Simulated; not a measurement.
# Fe4Sr2O6, PBE +U: a self-consistent calculation at fixed positions

Program: an electronic-structure code (development build), plane waves with its own PAW datasets. The cell is a known structure type with other elements put in, at an estimated volume. It was generated, and needn't be a real material.

## Input

Lengths are in Å, energies in eV and positions fractional. Keys for the starting density, mixing and convergence are left out.

```yaml
crystal:
  lattice:
    - [10.51511495, 0.0, 0.0]
    - [0.0, 3.8442434, 0.0]
    - [0.0, 0.0, 3.24618782]
  atoms:
    - { symbol: Fe, position: [0.072, 0.75, 0.72] }
    - { symbol: Fe, position: [0.428, 0.75, 0.72] }
    - { symbol: Fe, position: [0.572, 0.25, 0.28] }
    - { symbol: Fe, position: [0.928, 0.25, 0.28] }
    - { symbol: Sr, position: [0.25, 0.25, 0.245] }
    - { symbol: Sr, position: [0.75, 0.75, 0.755] }
    - { symbol: O, position: [0.064, 0.25, 0.753] }
    - { symbol: O, position: [0.436, 0.25, 0.753] }
    - { symbol: O, position: [0.564, 0.75, 0.247] }
    - { symbol: O, position: [0.936, 0.75, 0.247] }
    - { symbol: O, position: [0.25, 0.75, 0.387] }
    - { symbol: O, position: [0.75, 0.25, 0.613] }
kpoints:
  mp_grid: { grid: [2, 5, 6], shift: [0.0, 0.5, 0.0] }
magnetization:
  spin_polarized: true
scf:
  occupations: { method: fermi_dirac }
hamiltonian:
  pseudopotentials: { kind: paw }
  xc: pbe
  hubbard:
    projectors: all-electron-ortho-atomic
    sites: [{ species: Fe, l: d, u_eff: 6.59 }]
basis:
  ecutwfc: 420
```

## Result

- Free energy: -28405.0335 eV per cell, -2367.0861 eV per atom (its zero depends on the PAW datasets)
- Energy extrapolated to zero smearing: -28405.0335 eV per cell
- Valence electrons: 120
- k-points at the start of the run: 32 (the crystal's symmetry wasn't imposed)
- Spin: collinear
- Total spin moment of the cell: about 0.0 μB

Electrons near each atom are the smooth valence density's integral over a sphere (radii in Å: Fe 1.40, Sr 1.40, O 0.95). The spheres may overlap, only waves up to 11 Å⁻¹ are summed, and the values aren't ionic charges. The spin moments are the program's own, from other spheres that don't overlap.

| Atom | Electrons | Spin moment, μB |
|---|---|---|
| Fe 1 | 15.82 | 3.27 |
| Fe 2 | 15.82 | -3.27 |
| Fe 3 | 15.82 | 3.27 |
| Fe 4 | 15.82 | -3.27 |
| Sr 5 | 8.88 | 0.00 |
| Sr 6 | 8.88 | 0.00 |
| O 7 | 5.82 | 0.01 |
| O 8 | 5.82 | -0.01 |
| O 9 | 5.82 | 0.01 |
| O 10 | 5.82 | -0.01 |
| O 11 | 5.88 | 0.00 |
| O 12 | 5.88 | 0.00 |

Long-wave Fourier components of the smooth valence density, as its integral over the cell times exp(-iG·r), in electrons:

| h k l | d, Å | Re | Im |
|---|---|---|---|
| 2 0 0 | 5.258 | 23.7 | 0.00 |
| 1 1 0 | 3.611 | 12.4 | 0.00 |
| 1 -1 0 | 3.611 | -12.4 | 0.00 |
| 0 0 1 | 3.246 | -15.4 | 0.00 |
| 1 0 1 | 3.102 | 11.0 | 0.00 |
| 1 0 -1 | 3.102 | -11.0 | 0.00 |
| 2 0 1 | 2.762 | 1.51 | 0.00 |
| 2 0 -1 | 2.762 | 1.51 | 0.00 |
| 4 0 0 | 2.629 | 5.86 | 0.00 |
| 3 1 0 | 2.590 | 24.9 | 0.00 |
| 3 -1 0 | 2.590 | -24.9 | 0.00 |
| 0 1 1 | 2.480 | -26.0 | 0.00 |
| 0 1 -1 | 2.480 | 26.0 | 0.00 |
| 1 1 1 | 2.414 | -9.48 | 0.00 |

This state isn't known to be the ground state.
